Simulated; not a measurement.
# PdO2Cr, r2SCANh: a self-consistent calculation at fixed positions

Program: an electronic-structure code (development build), plane waves with its own PAW datasets. The cell is a crystal's, with a point defect. It was generated, and needn't be a real material.

## Input

Lengths are in Å, energies in eV and positions fractional. Keys for the starting density, mixing and convergence are left out.

```yaml
crystal:
  lattice:
    - [2.978053, -0.005688, 0.011173]
    - [-1.493952, 2.558345, -0.00752]
    - [0.024703, -1.707944, 5.701963]
  atoms:
    - { symbol: Pd, position: [0.984478, 0.998735, 0.003651] }
    - { symbol: O, position: [0.088556, 0.202067, 0.309405] }
    - { symbol: O, position: [0.868627, 0.759458, 0.67673] }
    - { symbol: Cr, position: [0.489536, 0.964133, 0.484479] }
kpoints:
  mp_grid: { grid: [5, 5, 2], shift: [0, 0, 0] }
magnetization:
  spin_polarized: false
scf:
  occupations: { method: fermi_dirac, width: 0.0188 }
hamiltonian:
  pseudopotentials: { kind: paw }
  xc: r2scanh
basis:
  ecutwfc: 500
```

## Result

The hybrid ran on the mesh above. Its free energy and density were then corrected to a 7×7×3 mesh, by adding the change that an r2SCAN run showed between the two meshes.

- Free energy: -11501.8954 eV per cell, -2875.4738 eV per atom (its zero depends on the PAW datasets)
- Valence electrons: 44
- k-points at the start of the run: 26
- Spin: not polarised

Electrons near each atom are the smooth valence density's integral over a sphere (radii in Å: Pd 1.40, O 0.95, Cr 1.40). The spheres may overlap, only waves up to 11 Å⁻¹ are summed, and the values aren't ionic charges.

| Atom | Electrons |
|---|---|
| Pd 1 | 18.09 |
| O 2 | 5.96 |
| O 3 | 5.83 |
| Cr 4 | 14.05 |

Long-wave Fourier components of the smooth valence density, as the integral over the cell of the density times exp(-iG·r), in electrons:

| h k l | d, Å | Re | Im |
|---|---|---|---|
| 0 0 1 | 5.700 | -0.85 | -1.71 |
| 0 0 2 | 2.850 | 14.3 | 0.71 |
| 1 -1 0 | 2.546 | 7.86 | 2.30 |
| 1 0 0 | 2.542 | 7.69 | 1.24 |
| 0 1 -1 | 2.528 | 8.24 | -0.24 |
| 1 -1 1 | 2.473 | 19.8 | 0.26 |
| 1 0 -1 | 2.456 | 19.6 | 1.09 |
| 0 1 0 | 2.447 | 18.6 | 2.02 |
| 1 0 1 | 2.208 | 9.71 | 0.73 |
| 1 -1 -1 | 2.200 | 9.28 | -0.72 |
| 0 1 -2 | 2.195 | 9.88 | 0.49 |
| 1 -1 2 | 2.066 | -5.27 | -0.54 |
| 1 0 -2 | 2.048 | -5.25 | 1.70 |
| 0 1 1 | 2.046 | -4.71 | -3.27 |

This state isn't known to be the ground state. Spin polarisation was switched off, and a magnetic state may lie much lower.
